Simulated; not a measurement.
# CsGdW2, PBE: a self-consistent calculation at fixed positions

Program: an electronic-structure code (development build), plane waves with its own PAW datasets. The cell is disordered. It was generated, and needn't be a real material.

## Input

Lengths are in Å, energies in eV and positions fractional. Keys for the starting density, mixing and convergence are left out.

```yaml
crystal:
  lattice:
    - [3.837879, 0.394581, -0.117341]
    - [0.38815, 5.430903, -0.571555]
    - [0.554114, -0.163011, 5.697093]
  atoms:
    - { symbol: Cs, position: [0.570071, 0.390464, 0.687847] }
    - { symbol: Gd, position: [0.929682, 0.881244, 0.937041] }
    - { symbol: W, position: [0.365766, 0.882129, 0.43213] }
    - { symbol: W, position: [0.063442, 0.484823, 0.244703] }
kpoints:
  mp_grid: { grid: [5, 4, 3], shift: [0.5, 0.0, 0.5] }
magnetization:
  spin_polarized: false
scf:
  occupations: { method: fermi_dirac }
  lower_state_search: "off"
hamiltonian:
  pseudopotentials: { kind: paw }
  xc: pbe
basis:
  ecutwfc: 420
```

## Result

- Free energy: -35757.8226 eV per cell, -8939.4556 eV per atom (its zero depends on the PAW datasets)
- Energy extrapolated to zero smearing: -35757.3608 eV per cell
- Valence electrons: 55
- k-points at the start of the run: 31
- Spin: not polarised

Electrons near each atom are the smooth valence density's integral over a sphere (radii in Å: Cs 1.40, Gd 1.40, W 1.40). The spheres may overlap, only waves up to 11 Å⁻¹ are summed, and the values aren't ionic charges.

| Atom | Electrons |
|---|---|
| Cs 1 | 6.77 |
| Gd 2 | 15.86 |
| W 3 | 12.04 |
| W 4 | 12.06 |

Long-wave Fourier components of the smooth valence density, as its integral over the cell times exp(-iG·r), in electrons:

| h k l | d, Å | Re | Im |
|---|---|---|---|
| 0 0 1 | 5.660 | 1.35 | -4.63 |
| 0 1 0 | 5.338 | 3.17 | 12.7 |
| 0 1 -1 | 4.184 | 2.15 | -3.63 |
| 1 0 0 | 3.786 | 9.71 | -3.23 |
| 0 1 1 | 3.639 | 4.17 | 9.76 |
| 1 1 0 | 3.399 | 0.19 | 5.96 |
| 1 0 1 | 3.281 | 6.83 | 5.08 |
| 1 0 -1 | 3.027 | 22.5 | 12.1 |
| 1 1 -1 | 2.927 | 7.21 | 4.42 |
| 1 1 1 | 2.901 | -2.86 | 25.4 |
| 1 -1 0 | 2.850 | -2.13 | -2.93 |
| 0 0 2 | 2.830 | 2.82 | 9.95 |
| 1 -1 1 | 2.701 | 19.4 | 11.4 |
| 0 2 0 | 2.669 | 7.79 | 18.9 |

This state isn't known to be the ground state.
